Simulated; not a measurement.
# In2S2, LC-ωPBE: a self-consistent calculation at fixed positions

Program: an electronic-structure code (development build), plane waves with its own PAW datasets. The cell is a known structure type with other elements put in, then strained and with its atoms displaced. It was generated, and needn't be a real material.

## Input

Lengths are in Å, energies in eV and positions fractional. Keys for the starting density, mixing and convergence are left out.

```yaml
crystal:
  lattice:
    - [4.17945, -0.014433, -0.033973]
    - [2.109772, -5.821541, -0.145938]
    - [0.03603, -0.098457, -4.434484]
  atoms:
    - { symbol: In, position: [0.417553, 0.232671, 0.737419] }
    - { symbol: In, position: [0.661617, 0.753773, 0.274001] }
    - { symbol: S, position: [0.155636, 0.700233, 0.764697] }
    - { symbol: S, position: [0.916602, 0.303549, 0.235021] }
kpoints:
  mp_grid: { grid: [3, 2, 3], shift: [0, 0, 0] }
magnetization:
  spin_polarized: false
scf:
  occupations: { method: fermi_dirac }
hamiltonian:
  pseudopotentials: { kind: paw }
  xc: lc_wpbe
basis:
  ecutwfc: 420
```

## Result

The hybrid ran on the mesh above. Its free energy and density were then corrected to a 5×3×4 mesh, by adding the change that a PBE run showed between the two meshes.

- Free energy: -12997.8937 eV per cell, -3249.4734 eV per atom (its zero depends on the PAW datasets)
- Valence electrons: 38
- k-points at the start of the run: 10
- Spin: not polarised

Electrons near each atom are the smooth valence density's integral over a sphere (radii in Å: In 1.40, S 1.32). The spheres may overlap, only waves up to 11 Å⁻¹ are summed, and the values aren't ionic charges.

| Atom | Electrons |
|---|---|
| In 1 | 11.10 |
| In 2 | 11.12 |
| S 3 | 5.14 |
| S 4 | 5.15 |

Long-wave Fourier components of the smooth valence density, as its integral over the cell times exp(-iG·r), in electrons:

| h k l | d, Å | Re | Im |
|---|---|---|---|
| 0 1 0 | 5.810 | -1.68 | 0.10 |
| 0 0 1 | 4.431 | -1.43 | 0.08 |
| 1 1 0 | 3.940 | -10.1 | 2.02 |
| 1 0 0 | 3.925 | -7.30 | 1.98 |
| 0 1 1 | 3.601 | 10.2 | 0.19 |
| 0 1 -1 | 3.450 | -10.6 | -1.38 |
| 1 1 1 | 2.990 | -12.8 | 3.15 |
| 1 0 1 | 2.938 | 14.5 | -4.02 |
| 1 0 -1 | 2.938 | -11.7 | 2.59 |
| 0 2 0 | 2.905 | -18.2 | -1.12 |
| 1 1 -1 | 2.901 | 15.3 | -2.96 |
| 1 2 0 | 2.850 | 4.29 | -0.30 |
| 1 -1 0 | 2.832 | 4.72 | -1.75 |
| 0 2 1 | 2.480 | 4.97 | 0.12 |

This state isn't known to be the ground state.
